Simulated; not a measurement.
# Ga6La2Pd4, PBE: a self-consistent calculation at fixed positions

Program: an electronic-structure code (development build), plane waves with its own PAW datasets. The cell is a slab in vacuum. It was generated, and needn't be a real material.

## Input

Lengths are in Å, energies in eV and positions fractional. Keys for the starting density, mixing and convergence are left out.

```yaml
crystal:
  lattice:
    - [5.475931, 0.0, 0.0]
    - [-2.832354, -4.564378, 0.0]
    - [0.0, 0.0, 19.745832]
  atoms:
    - { symbol: Ga, position: [0.977292, 0.47632, 0.164934] }
    - { symbol: Ga, position: [0.004416, 0.488648, 0.366547] }
    - { symbol: Ga, position: [0.506567, 0.48615, 0.158323] }
    - { symbol: Ga, position: [0.506913, 0.502737, 0.368784] }
    - { symbol: Ga, position: [0.481151, 0.973353, 0.155194] }
    - { symbol: Ga, position: [0.508228, 0.962905, 0.373459] }
    - { symbol: La, position: [0.975914, 0.99427, 0.053725] }
    - { symbol: La, position: [0.007274, 0.001061, 0.256885] }
    - { symbol: Pd, position: [0.65765, 0.321183, 0.055676] }
    - { symbol: Pd, position: [0.691826, 0.318249, 0.267165] }
    - { symbol: Pd, position: [0.328589, 0.665135, 0.059605] }
    - { symbol: Pd, position: [0.320371, 0.659188, 0.269885] }
kpoints:
  mp_grid: { grid: [4, 4, 1], shift: [0.5, 0.0, 0.0] }
magnetization:
  spin_polarized: false
scf:
  occupations: { method: fermi_dirac }
  lower_state_search: "off"
hamiltonian:
  pseudopotentials: { kind: paw }
  xc: pbe
basis:
  ecutwfc: 420
```

## Result

- Free energy: -63093.6163 eV per cell, -5257.8014 eV per atom (its zero depends on the PAW datasets)
- Energy extrapolated to zero smearing: -63093.5179 eV per cell
- Valence electrons: 172
- k-points at the start of the run: 8
- Spin: not polarised

Electrons near each atom are the smooth valence density's integral over a sphere (radii in Å: Ga 1.40, La 1.40, Pd 1.40). The spheres may overlap, only waves up to 11 Å⁻¹ are summed, and the values aren't ionic charges.

| Atom | Electrons |
|---|---|
| Ga 1 | 12.38 |
| Ga 2 | 12.20 |
| Ga 3 | 12.26 |
| Ga 4 | 12.04 |
| Ga 5 | 12.42 |
| Ga 6 | 12.12 |
| La 7 | 8.20 |
| La 8 | 8.26 |
| Pd 9 | 17.37 |
| Pd 10 | 17.58 |
| Pd 11 | 17.40 |
| Pd 12 | 17.61 |

Long-wave Fourier components of the smooth valence density, as its integral over the cell times exp(-iG·r), in electrons:

| h k l | d, Å | Re | Im |
|---|---|---|---|
| 0 0 1 | 19.746 | 33.2 | -123 |
| 0 0 2 | 9.873 | -28.1 | -16.9 |
| 0 0 3 | 6.582 | 24.3 | -24.3 |
| 0 0 4 | 4.936 | -15.0 | -31.4 |
| 1 -1 0 | 4.739 | -41.6 | 5.65 |
| 1 0 0 | 4.653 | -35.2 | 1.95 |
| 1 -1 1 | 4.608 | -0.55 | 28.4 |
| 1 -1 -1 | 4.608 | -9.30 | -34.2 |
| 0 1 0 | 4.564 | -36.5 | -0.20 |
| 1 0 1 | 4.529 | -4.59 | 24.6 |
| 1 0 -1 | 4.529 | -6.89 | -23.8 |
| 0 1 1 | 4.447 | -3.83 | 25.5 |
| 0 1 -1 | 4.447 | -3.41 | -29.9 |
| 1 -1 2 | 4.272 | 5.45 | 0.57 |

This state isn't known to be the ground state.
